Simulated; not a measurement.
# Na2O10Ge2Ta2, PBE: a self-consistent calculation at fixed positions

Program: an electronic-structure code (development build), plane waves with its own PAW datasets. The cell is strained, with displaced atoms. It was generated, and needn't be a real material.

## Input

Lengths are in Å, energies in eV and positions fractional. Keys for the starting density, mixing and convergence are left out.

```yaml
crystal:
  lattice:
    - [3.445453, 4.494457, -0.004645]
    - [3.423754, -4.477803, 0.01079]
    - [3.113403, 0.019222, -6.726725]
  atoms:
    - { symbol: Na, position: [0.315607, 0.678214, 0.241942] }
    - { symbol: Na, position: [0.68254, 0.329234, 0.741564] }
    - { symbol: O, position: [0.067969, 0.937714, 0.258052] }
    - { symbol: O, position: [0.944163, 0.056553, 0.7429] }
    - { symbol: Ge, position: [0.323898, 0.685362, 0.749973] }
    - { symbol: Ge, position: [0.693427, 0.316818, 0.240075] }
    - { symbol: O, position: [0.631506, 0.743962, 0.602024] }
    - { symbol: O, position: [0.249791, 0.358875, 0.907151] }
    - { symbol: O, position: [0.365547, 0.257158, 0.40542] }
    - { symbol: O, position: [0.743968, 0.634732, 0.105435] }
    - { symbol: Ta, position: [0.99556, 0.003922, 0.996958] }
    - { symbol: Ta, position: [0.010098, 0.999328, 0.503495] }
    - { symbol: O, position: [0.301737, 0.898636, 0.890933] }
    - { symbol: O, position: [0.102771, 0.70413, 0.623054] }
    - { symbol: O, position: [0.698229, 0.104924, 0.111919] }
    - { symbol: O, position: [0.891013, 0.301803, 0.395856] }
kpoints:
  mp_grid: { grid: [4, 4, 3], shift: [0.0, 0.0, 0.0] }
magnetization:
  spin_polarized: false
scf:
  occupations: { method: gaussian, width: 0.0147 }
  lower_state_search: "off"
hamiltonian:
  pseudopotentials: { kind: paw }
  xc: pbe
basis:
  ecutwfc: 420
```

## Result

- Free energy: -37112.7438 eV per cell, -2319.5465 eV per atom (its zero depends on the PAW datasets)
- Energy extrapolated to zero smearing: -37112.7438 eV per cell
- Valence electrons: 132
- k-points at the start of the run: 26
- Spin: not polarised

Electrons near each atom are the smooth valence density's integral over a sphere (radii in Å: Na 1.40, O 0.95, Ge 1.40, Ta 1.40). The spheres may overlap, only waves up to 11 Å⁻¹ are summed, and the values aren't ionic charges.

| Atom | Electrons |
|---|---|
| Na 1 | 8.32 |
| Na 2 | 8.31 |
| O 3 | 5.81 |
| O 4 | 5.89 |
| Ge 5 | 14.95 |
| Ge 6 | 14.86 |
| O 7 | 5.83 |
| O 8 | 5.79 |
| O 9 | 5.77 |
| O 10 | 5.82 |
| Ta 11 | 11.80 |
| Ta 12 | 12.14 |
| O 13 | 5.78 |
| O 14 | 5.83 |
| O 15 | 5.85 |
| O 16 | 5.76 |

Long-wave Fourier components of the smooth valence density, as its integral over the cell times exp(-iG·r), in electrons:

| h k l | d, Å | Re | Im |
|---|---|---|---|
| 0 0 1 | 6.729 | 0.24 | 0.72 |
| 1 0 0 | 5.128 | 11.4 | -0.20 |
| 0 1 0 | 5.114 | 10.9 | 0.06 |
| 1 0 1 | 4.999 | 11.6 | -0.04 |
| 0 1 1 | 4.972 | -12.9 | 0.54 |
| 1 -1 0 | 4.486 | -0.21 | -0.51 |
| 1 -1 1 | 3.739 | -12.2 | 2.62 |
| 1 -1 -1 | 3.727 | 10.3 | -0.29 |
| 0 1 -1 | 3.531 | 16.7 | -0.49 |
| 1 0 -1 | 3.531 | -17.2 | 0.41 |
| 1 1 1 | 3.430 | 0.38 | 0.93 |
| 1 0 2 | 3.407 | 38.0 | 0.44 |
| 0 1 2 | 3.393 | 36.6 | -1.24 |
| 0 0 2 | 3.365 | -19.8 | -3.23 |

This state isn't known to be the ground state.
